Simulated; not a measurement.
# Be2Te2Li2AgIn, a composed functional: a self-consistent calculation at fixed positions

Program: an electronic-structure code (development build), plane waves with its own PAW datasets. The cell is a stack of two films. It was generated, and needn't be a real material.

## Input

Lengths are in Å, energies in eV and positions fractional. Keys for the starting density, mixing and convergence are left out.

```yaml
crystal:
  lattice:
    - [4.273426, 0.007843, 0.022842]
    - [2.143505, 3.815127, 0.043519]
    - [0.056765, 0.092106, 10.616741]
  atoms:
    - { symbol: Be, position: [0.503257, 0.199697, 0.095059] }
    - { symbol: Be, position: [0.8506, 0.531451, 0.346866] }
    - { symbol: Te, position: [0.829415, 0.529972, 0.155354] }
    - { symbol: Te, position: [0.174, 0.868227, 0.408401] }
    - { symbol: Li, position: [0.659582, 0.440831, 0.913595] }
    - { symbol: Ag, position: [0.971087, 0.771884, 0.70557] }
    - { symbol: In, position: [0.322231, 0.111397, 0.804658] }
    - { symbol: Li, position: [0.645166, 0.441962, 0.597411] }
kpoints:
  mp_grid: { grid: [5, 5, 2], shift: [0.0, 0.0, 0.0] }
magnetization:
  spin_polarized: false
scf:
  occupations: { method: fermi_dirac, width: 0.1308 }
  lower_state_search: "off"
hamiltonian:
  pseudopotentials: { kind: paw }
  xc: { exchange: b88, correlation: pbe }
basis:
  ecutwfc: 420
```

## Result

- Free energy: -27824.7661 eV per cell, -3478.0958 eV per atom (its zero depends on the PAW datasets)
- Energy extrapolated to zero smearing: -27824.7203 eV per cell
- Valence electrons: 74
- k-points at the start of the run: 26
- Spin: not polarised

Electrons near each atom are the smooth valence density's integral over a sphere (radii in Å: Be 1.31, Te 1.40, Li 1.40, Ag 1.40, In 1.40). The spheres may overlap, only waves up to 11 Å⁻¹ are summed, and the values aren't ionic charges.

| Atom | Electrons |
|---|---|
| Be 1 | 1.51 |
| Be 2 | 2.11 |
| Te 3 | 14.35 |
| Te 4 | 14.17 |
| Li 5 | 2.73 |
| Ag 6 | 18.13 |
| In 7 | 11.54 |
| Li 8 | 2.62 |

Long-wave Fourier components of the smooth valence density, as its integral over the cell times exp(-iG·r), in electrons:

| h k l | d, Å | Re | Im |
|---|---|---|---|
| 0 0 1 | 10.615 | -4.56 | 9.00 |
| 0 0 2 | 5.308 | -19.8 | -2.20 |
| 0 1 0 | 3.811 | 1.05 | 16.9 |
| 1 1 0 | 3.733 | -2.61 | -2.70 |
| 1 0 0 | 3.722 | 18.0 | -1.52 |
| 0 1 1 | 3.606 | -11.5 | -0.68 |
| 0 1 -1 | 3.567 | -8.15 | -23.4 |
| 1 1 1 | 3.541 | -32.3 | -12.1 |
| 0 0 3 | 3.538 | -4.61 | -23.5 |
| 1 0 1 | 3.513 | -0.94 | 11.2 |
| 1 0 -1 | 3.511 | -13.3 | 8.19 |
| 1 1 -1 | 3.502 | 2.59 | -0.92 |
| 0 1 2 | 3.121 | 3.62 | 11.6 |
| 1 1 2 | 3.079 | 18.3 | 2.45 |

This state isn't known to be the ground state.
